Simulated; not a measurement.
# Cs8Fe4F24Na4, a composed functional: a self-consistent calculation at fixed positions

Program: an electronic-structure code (development build), plane waves with its own PAW datasets. The cell is a slab in vacuum. It was generated, and needn't be a real material.

## Input

Lengths are in Å, energies in eV and positions fractional. Keys for the starting density, mixing and convergence are left out.

```yaml
crystal:
  lattice:
    - [6.069525, 0.0, 0.0]
    - [2.86842, -5.161579, 0.0]
    - [0.0, 0.0, 30.252944]
  atoms:
    - { symbol: Cs, position: [0.500959, 0.593369, 0.144438] }
    - { symbol: Cs, position: [0.810411, 0.94338, 0.31098] }
    - { symbol: Cs, position: [0.113795, 0.327581, 0.47985] }
    - { symbol: Cs, position: [0.467984, 0.70052, 0.644631] }
    - { symbol: Cs, position: [0.881279, 0.848335, 0.061199] }
    - { symbol: Cs, position: [0.165079, 0.257246, 0.228872] }
    - { symbol: Cs, position: [0.480075, 0.690503, 0.402628] }
    - { symbol: Cs, position: [0.775062, 0.004088, 0.562668] }
    - { symbol: Fe, position: [0.189487, 0.215743, 0.103865] }
    - { symbol: Fe, position: [0.520223, 0.597558, 0.273703] }
    - { symbol: Fe, position: [0.822121, 0.990032, 0.438377] }
    - { symbol: Fe, position: [0.117198, 0.354552, 0.610662] }
    - { symbol: F, position: [0.055415, 0.52016, 0.148233] }
    - { symbol: F, position: [0.352687, 0.951119, 0.309542] }
    - { symbol: F, position: [0.623573, 0.294186, 0.47927] }
    - { symbol: F, position: [0.003504, 0.639896, 0.642938] }
    - { symbol: F, position: [0.338471, 0.388127, 0.066615] }
    - { symbol: F, position: [0.657154, 0.747065, 0.230359] }
    - { symbol: F, position: [0.040201, 0.076398, 0.402983] }
    - { symbol: F, position: [0.260788, 0.49766, 0.568244] }
    - { symbol: F, position: [0.346281, 0.905912, 0.065573] }
    - { symbol: F, position: [0.637913, 0.292516, 0.237435] }
    - { symbol: F, position: [0.974377, 0.663734, 0.402333] }
    - { symbol: F, position: [0.281613, 0.045359, 0.570917] }
    - { symbol: F, position: [0.040671, 0.131442, 0.1444] }
    - { symbol: F, position: [0.382159, 0.43012, 0.316456] }
    - { symbol: F, position: [0.648896, 0.833853, 0.474143] }
    - { symbol: F, position: [0.987115, 0.176276, 0.649903] }
    - { symbol: F, position: [0.501276, 0.088069, 0.144423] }
    - { symbol: F, position: [0.807097, 0.471518, 0.306556] }
    - { symbol: F, position: [0.092226, 0.850257, 0.478428] }
    - { symbol: F, position: [0.398252, 0.212588, 0.649781] }
    - { symbol: F, position: [0.915439, 0.394603, 0.067123] }
    - { symbol: F, position: [0.195367, 0.764956, 0.234843] }
    - { symbol: F, position: [0.534769, 0.124072, 0.399241] }
    - { symbol: F, position: [0.845194, 0.479443, 0.565859] }
    - { symbol: Na, position: [0.505419, 0.578589, 0.012195] }
    - { symbol: Na, position: [0.850028, 0.959126, 0.187067] }
    - { symbol: Na, position: [0.133411, 0.275703, 0.356938] }
    - { symbol: Na, position: [0.489632, 0.655967, 0.520931] }
kpoints:
  mp_grid: { grid: [4, 4, 1], shift: [0.5, 0.0, 0.0] }
magnetization:
  spin_polarized: false
scf:
  occupations: { method: fermi_dirac, width: 0.0768 }
  lower_state_search: "off"
hamiltonian:
  pseudopotentials: { kind: paw }
  xc: { exchange: slater, correlation: lda }
basis:
  ecutwfc: 420
```

## Result

- Free energy: -86662.0526 eV per cell, -2166.5513 eV per atom (its zero depends on the PAW datasets)
- Energy extrapolated to zero smearing: -86661.6412 eV per cell
- Valence electrons: 340
- k-points at the start of the run: 8
- Spin: not polarised

Electrons near each atom are the smooth valence density's integral over a sphere (radii in Å: Cs 1.40, Fe 1.40, F 0.96, Na 1.40). The spheres may overlap, only waves up to 11 Å⁻¹ are summed, and the values aren't ionic charges.

| Atom | Electrons |
|---|---|
| Cs 1 | 6.70 |
| Cs 2 | 6.72 |
| Cs 3 | 6.71 |
| Cs 4 | 6.70 |
| Cs 5 | 6.69 |
| Cs 6 | 6.72 |
| Cs 7 | 6.74 |
| Cs 8 | 6.70 |
| Fe 9 | 16.62 |
| Fe 10 | 16.06 |
| Fe 11 | 16.13 |
| Fe 12 | 16.47 |
| F 13 | 6.64 |
| F 14 | 6.64 |
| F 15 | 6.65 |
| F 16 | 6.67 |
| F 17 | 6.66 |
| F 18 | 6.64 |
| F 19 | 6.69 |
| F 20 | 6.64 |
| F 21 | 6.66 |
| F 22 | 6.66 |
| F 23 | 6.64 |
| F 24 | 6.65 |
| F 25 | 6.75 |
| F 26 | 6.62 |
| F 27 | 6.66 |
| F 28 | 6.60 |
| F 29 | 6.65 |
| F 30 | 6.69 |
| F 31 | 6.67 |
| F 32 | 6.62 |
| F 33 | 6.70 |
| F 34 | 6.64 |
| F 35 | 6.65 |
| F 36 | 6.66 |
| Na 37 | 8.14 |
| Na 38 | 8.35 |
| Na 39 | 8.46 |
| Na 40 | 8.34 |

Long-wave Fourier components of the smooth valence density, as the integral over the cell of the density times exp(-iG·r), in electrons:

| h k l | d, Å | Re | Im |
|---|---|---|---|
| 0 0 1 | 30.253 | -80.4 | -114 |
| 0 0 2 | 15.127 | 24.5 | -66.9 |
| 0 0 3 | 10.084 | 2.21 | -1.15 |
| 0 0 4 | 7.563 | -31.2 | -19.8 |
| 0 0 5 | 6.051 | -0.49 | -47.5 |
| 1 0 0 | 5.305 | 4.65 | -18.0 |
| 1 0 1 | 5.226 | -2.74 | 1.16 |
| 1 0 -1 | 5.226 | -18.2 | -26.5 |
| 0 1 0 | 5.162 | -7.42 | -15.8 |
| 1 1 0 | 5.158 | -16.3 | -16.4 |
| 0 1 1 | 5.088 | -2.73 | -10.8 |
| 0 1 -1 | 5.088 | -12.1 | 5.33 |
| 1 1 1 | 5.085 | -4.54 | -24.2 |
| 1 1 -1 | 5.085 | 8.64 | -1.35 |

This state isn't known to be the ground state. Spin polarisation was switched off, and a magnetic state may lie much lower.
